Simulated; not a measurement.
# GdBi2ClO4, PBE: a self-consistent calculation at fixed positions

Program: an electronic-structure code (development build), plane waves with its own PAW datasets. The cell is a known structure type with other elements put in, then strained and with its atoms displaced. It was generated, and needn't be a real material.

## Input

Lengths are in Å, energies in eV and positions fractional. Keys for the starting density, mixing and convergence are left out.

```yaml
crystal:
  lattice:
    - [3.841707, 0.00619, -0.00257]
    - [0.00619, 3.844324, -0.007521]
    - [-0.00593, -0.017353, 8.846787]
  atoms:
    - { symbol: Gd, position: [0.023512, 0.025769, 0.008281] }
    - { symbol: Bi, position: [0.465221, 0.470869, 0.721268] }
    - { symbol: Bi, position: [0.494649, 0.502104, 0.275118] }
    - { symbol: Cl, position: [0.030498, 0.004635, 0.510295] }
    - { symbol: O, position: [0.504278, 0.990508, 0.847136] }
    - { symbol: O, position: [0.018431, 0.511657, 0.842669] }
    - { symbol: O, position: [0.551392, 0.987274, 0.15263] }
    - { symbol: O, position: [0.967986, 0.510072, 0.137919] }
kpoints:
  mp_grid: { grid: [5, 5, 2], shift: [0.5, 0.0, 0.5] }
magnetization:
  spin_polarized: false
scf:
  occupations: { method: cold, width: 0.0221 }
  lower_state_search: "off"
hamiltonian:
  pseudopotentials: { kind: paw }
  xc: pbe
basis:
  ecutwfc: 420
```

## Result

- Free energy: -37471.5916 eV per cell, -4683.9489 eV per atom (its zero depends on the PAW datasets)
- Energy extrapolated to zero smearing: -37471.5926 eV per cell
- Valence electrons: 79
- k-points at the start of the run: 25
- Spin: not polarised

Electrons near each atom are the smooth valence density's integral over a sphere (radii in Å: Gd 1.40, Bi 1.40, Cl 1.28, O 0.95). The spheres may overlap, only waves up to 11 Å⁻¹ are summed, and the values aren't ionic charges.

| Atom | Electrons |
|---|---|
| Gd 1 | 16.05 |
| Bi 2 | 12.86 |
| Bi 3 | 12.74 |
| Cl 4 | 6.20 |
| O 5 | 5.70 |
| O 6 | 5.73 |
| O 7 | 5.73 |
| O 8 | 5.73 |

Long-wave Fourier components of the smooth valence density, as its integral over the cell times exp(-iG·r), in electrons:

| h k l | d, Å | Re | Im |
|---|---|---|---|
| 0 0 1 | 8.847 | 19.2 | 0.01 |
| 0 0 2 | 4.423 | -8.06 | -2.88 |
| 0 1 0 | 3.844 | -2.11 | -2.39 |
| 1 0 0 | 3.842 | -1.97 | -2.97 |
| 0 1 -1 | 3.531 | 8.74 | -0.19 |
| 1 0 -1 | 3.526 | 7.08 | 0.67 |
| 1 0 1 | 3.522 | 15.0 | 0.84 |
| 0 1 1 | 3.521 | 12.0 | -1.23 |
| 0 0 3 | 2.949 | -2.47 | -2.23 |
| 0 1 -2 | 2.907 | 27.7 | -0.07 |
| 1 0 -2 | 2.902 | 26.1 | 0.77 |
| 1 0 2 | 2.899 | 29.8 | -2.51 |
| 0 1 2 | 2.896 | 26.3 | -1.80 |
| 1 1 0 | 2.722 | 8.97 | 0.38 |

This state isn't known to be the ground state.
